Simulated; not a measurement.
# Pd4Sr4O2, r2SCAN: a self-consistent calculation at fixed positions

Program: an electronic-structure code (development build), plane waves with its own PAW datasets. The cell is a known structure type with other elements put in, at an estimated volume. It was generated, and needn't be a real material.

## Input

Lengths are in Å, energies in eV and positions fractional. Keys for the starting density, mixing and convergence are left out.

```yaml
crystal:
  lattice:
    - [0.0, 0.0, 5.63725554]
    - [6.45348528, 0.0, 0.0]
    - [3.22674213, 5.63960596, -2.81862727]
  atoms:
    - { symbol: Pd, position: [0.84922, 0.29914, 0.69844] }
    - { symbol: Pd, position: [0.15078, 0.70086, 0.30156] }
    - { symbol: Pd, position: [0.65078, 0.99758, 0.30156] }
    - { symbol: Pd, position: [0.34922, 0.00242, 0.69844] }
    - { symbol: Sr, position: [0.59013, 0.58214, 0.18026] }
    - { symbol: Sr, position: [0.40987, 0.41786, 0.81974] }
    - { symbol: Sr, position: [0.90987, 0.7624, 0.81974] }
    - { symbol: Sr, position: [0.09013, 0.2376, 0.18026] }
    - { symbol: O, position: [0.25, 0.5, 0.0] }
    - { symbol: O, position: [0.75, 0.5, 0.0] }
kpoints:
  mp_grid: { grid: [4, 3, 3], shift: [0.0, 0.0, 0.5] }
magnetization:
  spin_polarized: false
scf:
  occupations: { method: fermi_dirac }
  lower_state_search: "off"
hamiltonian:
  pseudopotentials: { kind: paw }
  xc: r2scan
basis:
  ecutwfc: 500
```

## Result

- Free energy: -43300.5404 eV per cell, -4330.0540 eV per atom (its zero depends on the PAW datasets)
- Energy extrapolated to zero smearing: -43300.4990 eV per cell
- Valence electrons: 124
- k-points at the start of the run: 14
- Spin: not polarised

Electrons near each atom are the smooth valence density's integral over a sphere (radii in Å: Pd 1.40, Sr 1.40, O 0.95). The spheres may overlap, only waves up to 11 Å⁻¹ are summed, and the values aren't ionic charges.

| Atom | Electrons |
|---|---|
| Pd 1 | 17.18 |
| Pd 2 | 17.18 |
| Pd 3 | 17.18 |
| Pd 4 | 17.18 |
| Sr 5 | 8.57 |
| Sr 6 | 8.57 |
| Sr 7 | 8.57 |
| Sr 8 | 8.57 |
| O 9 | 5.97 |
| O 10 | 5.97 |

Long-wave Fourier components of the smooth valence density, as its integral over the cell times exp(-iG·r), in electrons:

| h k l | d, Å | Re | Im |
|---|---|---|---|
| 0 0 1 | 5.640 | 4.18 | 0.00 |
| 0 1 1 | 5.601 | -1.40 | 0.00 |
| 0 1 0 | 5.601 | -1.40 | 0.00 |
| 1 1 1 | 3.392 | 21.8 | 0.00 |
| 1 -1 0 | 3.392 | -21.8 | 0.00 |
| 1 -1 -2 | 3.392 | 21.8 | 0.00 |
| 1 1 -1 | 3.392 | -21.8 | 0.00 |
| 0 1 2 | 3.249 | -37.0 | 0.00 |
| 0 1 -1 | 3.249 | -37.0 | 0.00 |
| 0 2 1 | 3.227 | -16.0 | 0.00 |
| 0 0 2 | 2.820 | -37.7 | 0.00 |
| 2 0 -1 | 2.819 | 53.1 | 0.00 |
| 0 2 2 | 2.801 | 8.93 | 0.00 |
| 0 2 0 | 2.801 | 8.93 | 0.00 |

This state isn't known to be the ground state.
